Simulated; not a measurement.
# Pr2Lu2Se6SiF4, a composed functional: a self-consistent calculation at fixed positions

Program: an electronic-structure code (development build), plane waves with its own PAW datasets. The cell is a stack of two films. It was generated, and needn't be a real material.

## Input

Lengths are in Å, energies in eV and positions fractional. Keys for the starting density, mixing and convergence are left out.

```yaml
crystal:
  lattice:
    - [5.741042, 0.021089, -0.004379]
    - [1.355206, -4.096766, -0.002827]
    - [-0.011292, 0.006401, 14.785882]
  atoms:
    - { symbol: Pr, position: [0.283937, 0.869535, 0.66324] }
    - { symbol: Pr, position: [0.26793, 0.339557, 0.300155] }
    - { symbol: Lu, position: [0.784033, 0.073104, 0.115485] }
    - { symbol: Lu, position: [0.801872, 0.090333, 0.485226] }
    - { symbol: Se, position: [0.059831, 0.45048, 0.067418] }
    - { symbol: Se, position: [0.49248, 0.736393, 0.439654] }
    - { symbol: Se, position: [0.501153, 0.721824, 0.161871] }
    - { symbol: Se, position: [0.064558, 0.436245, 0.52211] }
    - { symbol: Se, position: [0.610435, 0.160744, 0.664432] }
    - { symbol: Se, position: [0.944969, 0.008094, 0.297893] }
    - { symbol: Si, position: [0.320051, 0.123687, 0.950953] }
    - { symbol: F, position: [0.702457, 0.130507, 0.949452] }
    - { symbol: F, position: [0.649254, 0.819156, 0.796853] }
    - { symbol: F, position: [0.335185, 0.811728, 0.955577] }
    - { symbol: F, position: [0.149863, 0.288233, 0.868248] }
kpoints:
  mp_grid: { grid: [4, 5, 2], shift: [0.5, 0.5, 0.0] }
magnetization:
  spin_polarized: false
scf:
  occupations: { method: fermi_dirac }
  lower_state_search: "off"
hamiltonian:
  pseudopotentials: { kind: paw }
  xc: { exchange: { rpw86: 0.14, pbe: 0.86 }, correlation: pbe }
basis:
  ecutwfc: 420
```

## Result

- Free energy: -80099.2333 eV per cell, -5339.9489 eV per atom (its zero depends on the PAW datasets)
- Energy extrapolated to zero smearing: -80098.7017 eV per cell
- Valence electrons: 204
- k-points at the start of the run: 20
- Spin: not polarised

Electrons near each atom are the smooth valence density's integral over a sphere (radii in Å: Pr 1.40, Lu 1.40, Se 1.40, Si 1.40, F 0.96). The spheres may overlap, only waves up to 11 Å⁻¹ are summed, and the values aren't ionic charges.

| Atom | Electrons |
|---|---|
| Pr 1 | 10.40 |
| Pr 2 | 10.39 |
| Lu 3 | 22.85 |
| Lu 4 | 22.94 |
| Se 5 | 15.13 |
| Se 6 | 15.05 |
| Se 7 | 15.12 |
| Se 8 | 15.18 |
| Se 9 | 15.11 |
| Se 10 | 15.21 |
| Si 11 | 7.52 |
| F 12 | 6.59 |
| F 13 | 6.60 |
| F 14 | 6.98 |
| F 15 | 6.78 |

Long-wave Fourier components of the smooth valence density, as its integral over the cell times exp(-iG·r), in electrons:

| h k l | d, Å | Re | Im |
|---|---|---|---|
| 0 0 1 | 14.786 | -13.1 | -27.7 |
| 0 0 2 | 7.393 | 27.9 | -24.9 |
| 1 0 0 | 5.457 | 2.23 | 24.2 |
| 1 0 -1 | 5.122 | -8.94 | 10.5 |
| 1 0 1 | 5.118 | 8.63 | -20.1 |
| 0 0 3 | 4.929 | -20.4 | -17.7 |
| 1 0 -2 | 4.393 | 0.84 | 7.66 |
| 1 0 2 | 4.388 | 33.7 | 12.8 |
| 0 1 0 | 4.102 | 36.7 | -15.7 |
| 0 1 -1 | 3.953 | -9.19 | 4.61 |
| 0 1 1 | 3.952 | 0.04 | 0.79 |
| 1 1 0 | 3.914 | 11.5 | 14.2 |
| 1 1 -1 | 3.785 | -12.0 | 14.9 |
| 1 1 1 | 3.782 | -9.29 | -20.5 |

This state isn't known to be the ground state.
